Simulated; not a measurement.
# Cu2P2, PBE +U: a self-consistent calculation at fixed positions

Program: an electronic-structure code (development build), plane waves with its own PAW datasets. The cell is a known structure type with other elements put in, at an estimated volume. It was generated, and needn't be a real material.

## Input

Lengths are in Å, energies in eV and positions fractional. Keys for the starting density, mixing and convergence are left out.

```yaml
crystal:
  lattice:
    - [2.40763576, 2.40763576, 0.0]
    - [-2.40763576, 2.40763576, 0.0]
    - [0.0, 0.0, 4.81527152]
  atoms:
    - { symbol: Cu, position: [0.0, 0.0, 0.0], spin: 2.0 }
    - { symbol: Cu, position: [0.5, 0.5, 0.5], spin: 2.0 }
    - { symbol: P, position: [0.0, 0.0, 0.5] }
    - { symbol: P, position: [0.5, 0.5, 0.0] }
kpoints:
  mp_grid: { grid: [5, 5, 4], shift: [0.5, 0.5, 0.0] }
magnetization:
  spin_polarized: true
scf:
  occupations: { method: fermi_dirac }
hamiltonian:
  pseudopotentials: { kind: paw }
  xc: pbe
  hubbard:
    projectors: all-electron-ortho-atomic
    sites: [{ species: Cu, l: d, u_eff: 2.98 }]
basis:
  ecutwfc: 420
```

## Result

- Free energy: -14759.9089 eV per cell, -3689.9772 eV per atom (its zero depends on the PAW datasets)
- Energy extrapolated to zero smearing: -14759.8770 eV per cell
- Valence electrons: 48
- k-points at the start of the run: 18
- Spin: collinear, with every site's spin moment under 0.01 μB

Electrons near each atom are the smooth valence density's integral over a sphere (radii in Å: Cu 1.40, P 1.39). The spheres may overlap, only waves up to 11 Å⁻¹ are summed, and the values aren't ionic charges.

| Atom | Electrons |
|---|---|
| Cu 1 | 18.83 |
| Cu 2 | 18.83 |
| P 3 | 4.54 |
| P 4 | 4.54 |

Long-wave Fourier components of the smooth valence density, as its integral over the cell times exp(-iG·r), in electrons:

| h k l | d, Å | Re | Im |
|---|---|---|---|
| 0 1 1 | 2.780 | 25.2 | 0.00 |
| 0 1 -1 | 2.780 | 25.2 | 0.00 |
| 1 0 1 | 2.780 | 25.2 | 0.00 |
| 1 0 -1 | 2.780 | 25.2 | 0.00 |
| 1 1 0 | 2.408 | 27.6 | 0.00 |
| 0 0 2 | 2.408 | 27.6 | 0.00 |
| 1 -1 0 | 2.408 | 27.6 | 0.00 |
| 0 2 0 | 1.702 | 19.6 | 0.00 |
| 1 1 2 | 1.702 | 19.6 | 0.00 |
| 1 1 -2 | 1.702 | 19.6 | 0.00 |
| 1 -1 2 | 1.702 | 19.6 | 0.00 |
| 1 -1 -2 | 1.702 | 19.6 | 0.00 |
| 2 0 0 | 1.702 | 19.6 | 0.00 |
| 0 1 3 | 1.452 | 16.9 | 0.00 |

This state isn't known to be the ground state.
